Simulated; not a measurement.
# Nb5Pd4P4, r2SCAN: a self-consistent calculation at fixed positions

Program: an electronic-structure code (development build), plane waves with its own PAW datasets. The cell is strained, with displaced atoms. It was generated, and needn't be a real material.

## Input

Lengths are in Å, energies in eV and positions fractional. Keys for the starting density, mixing and convergence are left out.

```yaml
crystal:
  lattice:
    - [0.051479, 0.136061, 3.530931]
    - [4.938265, -4.92747, 1.645635]
    - [4.921054, 4.961738, -1.499771]
  atoms:
    - { symbol: Nb, position: [0.961973, 0.993239, 0.011076] }
    - { symbol: Nb, position: [0.380898, 0.939913, 0.690428] }
    - { symbol: Nb, position: [0.316055, 0.327568, 0.920926] }
    - { symbol: Nb, position: [0.664728, 0.06218, 0.318157] }
    - { symbol: Nb, position: [0.739867, 0.656228, 0.068798] }
    - { symbol: Pd, position: [0.083831, 0.270017, 0.541443] }
    - { symbol: Pd, position: [0.374112, 0.482466, 0.277605] }
    - { symbol: Pd, position: [0.878307, 0.69866, 0.480838] }
    - { symbol: Pd, position: [0.646157, 0.519871, 0.758326] }
    - { symbol: P, position: [0.218499, 0.808063, 0.29635] }
    - { symbol: P, position: [0.088238, 0.701353, 0.787189] }
    - { symbol: P, position: [0.714412, 0.186386, 0.697841] }
    - { symbol: P, position: [0.89591, 0.304656, 0.168554] }
kpoints:
  mp_grid: { grid: [5, 3, 3], shift: [0.0, 0.5, 0.5] }
magnetization:
  spin_polarized: false
scf:
  occupations: { method: fermi_dirac }
  lower_state_search: "off"
hamiltonian:
  pseudopotentials: { kind: paw }
  xc: r2scan
total_charge: -2
basis:
  ecutwfc: 500
```

## Result

- Free energy: -53759.0840 eV per cell, -4135.3142 eV per atom (its zero depends on the PAW datasets)
- Energy extrapolated to zero smearing: -53758.9963 eV per cell
- Valence electrons: 159
- k-points at the start of the run: 23
- Spin: not polarised

Electrons near each atom are the smooth valence density's integral over a sphere (radii in Å: Nb 1.40, Pd 1.40, P 1.39). The spheres may overlap, only waves up to 11 Å⁻¹ are summed, and the values aren't ionic charges.

| Atom | Electrons |
|---|---|
| Nb 1 | 11.99 |
| Nb 2 | 11.94 |
| Nb 3 | 12.09 |
| Nb 4 | 11.88 |
| Nb 5 | 11.98 |
| Pd 6 | 18.25 |
| Pd 7 | 18.21 |
| Pd 8 | 18.15 |
| Pd 9 | 18.54 |
| P 10 | 5.82 |
| P 11 | 6.10 |
| P 12 | 6.25 |
| P 13 | 5.75 |

Long-wave Fourier components of the smooth valence density, as its integral over the cell times exp(-iG·r), in electrons:

| h k l | d, Å | Re | Im |
|---|---|---|---|
| 0 0 1 | 7.039 | -10.9 | 2.98 |
| 0 1 0 | 7.002 | -18.7 | -0.63 |
| 0 1 -1 | 5.001 | -2.61 | 0.69 |
| 0 1 1 | 4.928 | 3.41 | 0.00 |
| 0 0 2 | 3.519 | -2.06 | 1.38 |
| 0 2 0 | 3.501 | 7.10 | -5.19 |
| 1 0 0 | 3.405 | 1.51 | 7.61 |
| 1 1 0 | 3.348 | -7.27 | 0.09 |
| 1 0 -1 | 3.287 | -8.72 | 2.87 |
| 1 1 -1 | 3.245 | -10.9 | 7.98 |
| 0 1 -2 | 3.163 | 10.5 | 5.86 |
| 0 2 -1 | 3.154 | 22.3 | 7.32 |
| 0 1 2 | 3.126 | 12.0 | -5.36 |
| 0 2 1 | 3.116 | 10.3 | 1.26 |

This state isn't known to be the ground state.
